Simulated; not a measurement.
# YbP2Pd2, PBE: a self-consistent calculation at fixed positions

Program: an electronic-structure code (development build), plane waves with its own PAW datasets. The cell is a known structure type with other elements put in, at an estimated volume. It was generated, and needn't be a real material.

## Input

Lengths are in Å, energies in eV and positions fractional. Keys for the starting density, mixing and convergence are left out.

```yaml
crystal:
  lattice:
    - [0.0, 3.943193, 0.0]
    - [3.943193, 0.0, 0.0]
    - [1.971597, 1.971597, -4.796165]
  atoms:
    - { symbol: Yb, position: [0.0, 0.0, 0.0] }
    - { symbol: P, position: [0.375, 0.375, 0.25] }
    - { symbol: P, position: [0.625, 0.625, 0.75] }
    - { symbol: Pd, position: [0.75, 0.25, 0.5] }
    - { symbol: Pd, position: [0.25, 0.75, 0.5] }
kpoints:
  mp_grid: { grid: [5, 5, 4], shift: [0.0, 0.0, 0.0] }
magnetization:
  spin_polarized: false
scf:
  occupations: { method: fermi_dirac }
  lower_state_search: "off"
hamiltonian:
  pseudopotentials: { kind: paw }
  xc: pbe
basis:
  ecutwfc: 420
```

## Result

- Free energy: -29255.4903 eV per cell, -5851.0981 eV per atom (its zero depends on the PAW datasets)
- Energy extrapolated to zero smearing: -29255.4302 eV per cell
- Valence electrons: 70
- k-points at the start of the run: 33
- Spin: not polarised

Electrons near each atom are the smooth valence density's integral over a sphere (radii in Å: Yb 1.40, P 1.39, Pd 1.40). The spheres may overlap, only waves up to 11 Å⁻¹ are summed, and the values aren't ionic charges.

| Atom | Electrons |
|---|---|
| Yb 1 | 22.15 |
| P 2 | 5.27 |
| P 3 | 5.27 |
| Pd 4 | 17.96 |
| Pd 5 | 17.96 |

Long-wave Fourier components of the smooth valence density, as its integral over the cell times exp(-iG·r), in electrons:

| h k l | d, Å | Re | Im |
|---|---|---|---|
| 0 0 1 | 4.796 | -9.75 | 0.00 |
| 0 1 0 | 3.647 | 14.7 | 0.00 |
| 1 0 0 | 3.647 | 14.7 | 0.00 |
| 0 1 1 | 3.647 | 14.7 | 0.00 |
| 1 0 1 | 3.647 | 14.7 | 0.00 |
| 1 1 1 | 2.788 | -3.30 | 0.00 |
| 1 -1 0 | 2.788 | -3.30 | 0.00 |
| 0 1 2 | 2.484 | 15.9 | 0.00 |
| 0 1 -1 | 2.484 | 15.9 | 0.00 |
| 1 0 2 | 2.484 | 15.9 | 0.00 |
| 1 0 -1 | 2.484 | 15.9 | 0.00 |
| 1 1 0 | 2.410 | 33.0 | 0.00 |
| 1 1 2 | 2.410 | 33.0 | 0.00 |
| 1 -1 1 | 2.410 | 33.0 | 0.00 |

This state isn't known to be the ground state.
